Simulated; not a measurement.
# F6Hg2Sn4, PBE: a self-consistent calculation at fixed positions

Program: an electronic-structure code (development build), plane waves with its own PAW datasets. The cell is a known structure type with other elements put in, at an estimated volume. It was generated, and needn't be a real material.

## Input

Lengths are in Å, energies in eV and positions fractional. Keys for the starting density, mixing and convergence are left out.

```yaml
crystal:
  lattice:
    - [0.0, 4.117057, 0.0]
    - [6.358786, -2.058529, 0.0]
    - [0.0, 0.0, -8.797372]
  atoms:
    - { symbol: F, position: [0.2085, 0.417, 0.462] }
    - { symbol: F, position: [0.7915, 0.583, 0.962] }
    - { symbol: F, position: [0.2085, 0.417, 0.038] }
    - { symbol: F, position: [0.7915, 0.583, 0.538] }
    - { symbol: Hg, position: [0.0167, 0.0334, 0.75] }
    - { symbol: Hg, position: [0.9833, 0.9666, 0.25] }
    - { symbol: F, position: [0.2887, 0.5774, 0.75] }
    - { symbol: F, position: [0.7113, 0.4226, 0.25] }
    - { symbol: Sn, position: [0.362, 0.724, 0.5641] }
    - { symbol: Sn, position: [0.638, 0.276, 0.0641] }
    - { symbol: Sn, position: [0.362, 0.724, 0.9359] }
    - { symbol: Sn, position: [0.638, 0.276, 0.4359] }
kpoints:
  mp_grid: { grid: [5, 3, 2], shift: [0.0, 0.5, 0.0] }
magnetization:
  spin_polarized: false
scf:
  occupations: { method: fermi_dirac, width: 0.0395 }
  lower_state_search: "off"
hamiltonian:
  pseudopotentials: { kind: paw }
  xc: pbe
basis:
  ecutwfc: 420
```

## Result

- Free energy: -56572.1815 eV per cell, -4714.3485 eV per atom (its zero depends on the PAW datasets)
- Energy extrapolated to zero smearing: -56572.1763 eV per cell
- Valence electrons: 138
- k-points at the start of the run: 16
- Spin: not polarised

Electrons near each atom are the smooth valence density's integral over a sphere (radii in Å: F 0.96, Hg 1.40, Sn 1.40). The spheres may overlap, only waves up to 11 Å⁻¹ are summed, and the values aren't ionic charges.

| Atom | Electrons |
|---|---|
| F 1 | 6.76 |
| F 2 | 6.76 |
| F 3 | 6.76 |
| F 4 | 6.76 |
| Hg 5 | 18.53 |
| Hg 6 | 18.53 |
| F 7 | 6.89 |
| F 8 | 6.89 |
| Sn 9 | 12.44 |
| Sn 10 | 12.44 |
| Sn 11 | 12.44 |
| Sn 12 | 12.44 |

Long-wave Fourier components of the smooth valence density, as its integral over the cell times exp(-iG·r), in electrons:

| h k l | d, Å | Re | Im |
|---|---|---|---|
| 0 1 0 | 6.359 | -7.17 | 0.00 |
| 0 1 1 | 5.154 | -19.2 | 0.00 |
| 0 1 -1 | 5.154 | 19.2 | 0.00 |
| 0 0 2 | 4.399 | 6.99 | 0.00 |
| 1 -1 0 | 3.917 | 7.58 | 0.00 |
| 1 0 0 | 3.917 | 7.58 | 0.00 |
| 0 1 2 | 3.618 | -39.8 | 0.00 |
| 0 1 -2 | 3.618 | -39.8 | 0.00 |
| 1 -1 1 | 3.578 | -19.8 | 0.00 |
| 1 -1 -1 | 3.578 | 19.8 | 0.00 |
| 1 0 1 | 3.578 | 19.8 | 0.00 |
| 1 0 -1 | 3.578 | -19.8 | 0.00 |
| 0 2 0 | 3.179 | 9.43 | 0.00 |
| 0 2 1 | 2.990 | 27.3 | 0.00 |

This state isn't known to be the ground state.
